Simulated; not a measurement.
# Cr2F10Ca2, a composed functional: a self-consistent calculation at fixed positions

Program: an electronic-structure code (development build), plane waves with its own PAW datasets. The cell matches entry 1525475 of the Crystallography Open Database, at 1.008 times its volume per atom.

## Input

Lengths are in Å, energies in eV and positions fractional. Keys for the starting density, mixing and convergence are left out.

```yaml
crystal:
  lattice:
    - [4.51487437, 3.2448936, 0.0]
    - [4.51487437, -3.2448936, 0.0]
    - [3.29353692, 0.0, -6.7978716]
  atoms:
    - { symbol: Cr, position: [0.0, 0.0, 0.0] }
    - { symbol: Cr, position: [0.0, 0.0, 0.5] }
    - { symbol: F, position: [0.7497, 0.7957, 0.1174] }
    - { symbol: F, position: [0.2043, 0.2503, 0.3826] }
    - { symbol: F, position: [0.2503, 0.2043, 0.8826] }
    - { symbol: F, position: [0.7957, 0.7497, 0.6174] }
    - { symbol: Ca, position: [0.5426, 0.4574, 0.75] }
    - { symbol: Ca, position: [0.4574, 0.5426, 0.25] }
    - { symbol: F, position: [0.7163, 0.3031, 0.0291] }
    - { symbol: F, position: [0.6969, 0.2837, 0.4709] }
    - { symbol: F, position: [0.2837, 0.6969, 0.9709] }
    - { symbol: F, position: [0.3031, 0.7163, 0.5291] }
    - { symbol: F, position: [0.9279, 0.0721, 0.75] }
    - { symbol: F, position: [0.0721, 0.9279, 0.25] }
kpoints:
  mp_grid: { grid: [4, 4, 3], shift: [0.0, 0.0, 0.5] }
magnetization:
  spin_polarized: false
scf:
  occupations: { method: cold, width: 0.1631 }
  lower_state_search: "off"
hamiltonian:
  pseudopotentials: { kind: paw }
  xc: { exchange: b88, correlation: lda }
basis:
  ecutwfc: 420
```

## Result

- Free energy: -18711.0823 eV per cell, -1336.5059 eV per atom (its zero depends on the PAW datasets)
- Energy extrapolated to zero smearing: -18711.0380 eV per cell
- Valence electrons: 118
- k-points at the start of the run: 17
- Spin: not polarised

Electrons near each atom are the smooth valence density's integral over a sphere (radii in Å: Cr 1.40, F 0.96, Ca 1.40). The spheres may overlap, only waves up to 11 Å⁻¹ are summed, and the values aren't ionic charges.

| Atom | Electrons |
|---|---|
| Cr 1 | 14.37 |
| Cr 2 | 14.37 |
| F 3 | 6.76 |
| F 4 | 6.76 |
| F 5 | 6.76 |
| F 6 | 6.76 |
| Ca 7 | 8.51 |
| Ca 8 | 8.51 |
| F 9 | 6.77 |
| F 10 | 6.77 |
| F 11 | 6.77 |
| F 12 | 6.77 |
| F 13 | 6.77 |
| F 14 | 6.77 |

Long-wave Fourier components of the smooth valence density, as its integral over the cell times exp(-iG·r), in electrons:

| h k l | d, Å | Re | Im |
|---|---|---|---|
| 0 1 0 | 5.071 | 16.8 | 0.00 |
| 1 0 0 | 5.071 | 16.8 | 0.00 |
| 0 1 1 | 4.728 | 5.87 | 0.00 |
| 1 0 1 | 4.728 | -5.87 | 0.00 |
| 1 1 0 | 4.063 | 48.3 | 0.00 |
| 0 1 -1 | 3.620 | -2.96 | 0.00 |
| 1 0 -1 | 3.620 | 2.96 | 0.00 |
| 1 1 2 | 3.451 | 21.0 | 0.00 |
| 0 0 2 | 3.399 | 19.9 | 0.00 |
| 0 1 2 | 3.264 | 37.7 | 0.00 |
| 1 0 2 | 3.264 | 37.7 | 0.00 |
| 1 -1 0 | 3.245 | 39.0 | 0.00 |
| 1 -1 1 | 2.928 | -0.77 | 0.00 |
| 1 -1 -1 | 2.928 | 0.77 | 0.00 |

This state isn't known to be the ground state.
